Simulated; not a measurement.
# Tl2S4Cr2, a composed functional: a self-consistent calculation at fixed positions

Program: an electronic-structure code (development build), plane waves with its own PAW datasets. The cell is a slab in vacuum. It was generated, and needn't be a real material.

## Input

Lengths are in Å, energies in eV and positions fractional. Keys for the starting density, mixing and convergence are left out.

```yaml
crystal:
  lattice:
    - [3.482191, 0.0, 0.0]
    - [-0.054808, 8.168572, 0.0]
    - [0.0, 0.0, 21.11868461]
  atoms:
    - { symbol: Tl, position: [0.098911, 0.417694, 0.43229079] }
    - { symbol: Tl, position: [0.624014, 0.222797, 0.55401824] }
    - { symbol: S, position: [0.609303, 0.106764, 0.41402601] }
    - { symbol: S, position: [0.118367, 0.922855, 0.54133109] }
    - { symbol: Cr, position: [0.591788, 0.850838, 0.47294186], spin: 3.0 }
    - { symbol: Cr, position: [0.09803, 0.69169, 0.59751281], spin: 3.0 }
    - { symbol: S, position: [0.137441, 0.785769, 0.40248719] }
    - { symbol: S, position: [0.589711, 0.599542, 0.53246235] }
kpoints:
  mp_grid: { grid: [5, 3, 1], shift: [0.5, 0.0, 0.0] }
magnetization:
  spin_polarized: true
scf:
  occupations: { method: gaussian, width: 0.0792 }
hamiltonian:
  pseudopotentials: { kind: paw }
  xc:
    exchange: { pbe: { weight: 1.0, kappa: 1.032, mu: 0.1591 } }
    correlation: { pbe: { weight: 1.0, beta: 0.0335 } }
efield:
  axis: 3
  dipole_correction: true
basis:
  ecutwfc: 420
```

## Result

- Free energy: -33063.5638 eV per cell, -4132.9455 eV per atom (its zero depends on the PAW datasets)
- Energy extrapolated to zero smearing: -33063.5539 eV per cell
- Valence electrons: 78
- k-points at the start of the run: 8
- Spin: collinear
- Total spin moment of the cell: about 6.0 μB

Electrons near each atom are the smooth valence density's integral over a sphere (radii in Å: Tl 1.40, S 1.32, Cr 1.40). The spheres may overlap, only waves up to 11 Å⁻¹ are summed, and the values aren't ionic charges. The spin moments are the program's own, from other spheres that don't overlap.

| Atom | Electrons | Spin moment, μB |
|---|---|---|
| Tl 1 | 11.18 | -0.01 |
| Tl 2 | 11.20 | 0.03 |
| S 3 | 5.08 | -0.31 |
| S 4 | 5.52 | -0.07 |
| Cr 5 | 13.64 | 2.23 |
| Cr 6 | 13.27 | 3.10 |
| S 7 | 5.24 | -0.16 |
| S 8 | 5.43 | -0.10 |

Long-wave Fourier components of the smooth valence density, as its integral over the cell times exp(-iG·r), in electrons:

| h k l | d, Å | Re | Im |
|---|---|---|---|
| 0 0 1 | 21.119 | -70.1 | 0.81 |
| 0 0 2 | 10.559 | 49.4 | -1.36 |
| 0 1 0 | 8.169 | 0.86 | 13.0 |
| 0 1 1 | 7.619 | -5.11 | -12.8 |
| 0 1 -1 | 7.619 | 2.26 | -9.39 |
| 0 0 3 | 7.040 | -23.4 | 1.39 |
| 0 1 2 | 6.461 | 8.33 | 8.74 |
| 0 1 -2 | 6.461 | -2.43 | 4.09 |
| 0 1 3 | 5.333 | -8.91 | -2.91 |
| 0 1 -3 | 5.333 | -0.98 | 0.06 |
| 0 0 4 | 5.280 | 0.34 | -0.65 |
| 0 1 4 | 4.434 | 6.40 | -1.70 |
| 0 1 -4 | 4.434 | 7.09 | -1.12 |
| 0 0 5 | 4.224 | 14.2 | -0.91 |

This state isn't known to be the ground state.
